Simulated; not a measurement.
# Cu2C2CaP2, HSE06: a self-consistent calculation at fixed positions

Program: an electronic-structure code (development build), plane waves with its own PAW datasets. The cell is a known structure type with other elements put in, at an estimated volume. It was generated, and needn't be a real material.

## Input

Lengths are in Å, energies in eV and positions fractional. Keys for the starting density, mixing and convergence are left out.

```yaml
crystal:
  lattice:
    - [2.605065, 4.512104, 0.0]
    - [-2.605065, 4.512104, 0.0]
    - [0.0, 0.0, 7.714614]
  atoms:
    - { symbol: Cu, position: [0.6667, 0.6666, 0.7] }
    - { symbol: Cu, position: [0.3333, 0.3334, 0.3] }
    - { symbol: C, position: [0.6667, 0.6666, 0.45] }
    - { symbol: C, position: [0.3333, 0.3334, 0.55] }
    - { symbol: Ca, position: [0.0, 0.0, 0.0] }
    - { symbol: P, position: [0.6667, 0.6666, 0.25] }
    - { symbol: P, position: [0.3333, 0.3334, 0.75] }
kpoints:
  mp_grid: { grid: [2, 2, 1], shift: [0, 0, 0] }
magnetization:
  spin_polarized: false
scf:
  occupations: { method: fermi_dirac, width: 0.0846 }
hamiltonian:
  pseudopotentials: { kind: paw }
  xc: hse06
basis:
  ecutwfc: 420
```

## Result

The hybrid ran on the mesh above. Its free energy and density were then corrected to a 4×4×3 mesh, by adding the change that a PBE run showed between the two meshes.

- Free energy: -17071.7146 eV per cell, -2438.8164 eV per atom (its zero depends on the PAW datasets)
- Valence electrons: 66
- k-points at the start of the run: 3
- Spin: not polarised

Electrons near each atom are the smooth valence density's integral over a sphere (radii in Å: Cu 1.40, C 1.06, Ca 1.40, P 1.39). The spheres may overlap, only waves up to 11 Å⁻¹ are summed, and the values aren't ionic charges.

| Atom | Electrons |
|---|---|
| Cu 1 | 18.39 |
| Cu 2 | 18.39 |
| C 3 | 3.85 |
| C 4 | 3.85 |
| Ca 5 | 8.18 |
| P 6 | 5.05 |
| P 7 | 5.05 |

Long-wave Fourier components of the smooth valence density, as its integral over the cell times exp(-iG·r), in electrons:

| h k l | d, Å | Re | Im |
|---|---|---|---|
| 0 0 1 | 7.715 | -9.69 | 0.00 |
| 0 1 0 | 4.512 | -16.0 | 0.00 |
| 1 0 0 | 4.512 | -16.0 | 0.00 |
| 1 1 0 | 4.512 | -16.0 | 0.00 |
| 0 1 1 | 3.895 | -5.99 | 0.00 |
| 0 1 -1 | 3.895 | 34.5 | 0.00 |
| 1 0 1 | 3.895 | -6.00 | 0.00 |
| 1 0 -1 | 3.895 | 34.5 | 0.00 |
| 1 1 1 | 3.895 | 34.5 | 0.00 |
| 1 1 -1 | 3.895 | -6.00 | 0.00 |
| 0 0 2 | 3.857 | -19.8 | 0.00 |
| 0 1 2 | 2.932 | 29.4 | 0.00 |
| 0 1 -2 | 2.932 | 4.57 | 0.00 |
| 1 0 2 | 2.932 | 29.4 | 0.00 |

This state isn't known to be the ground state.
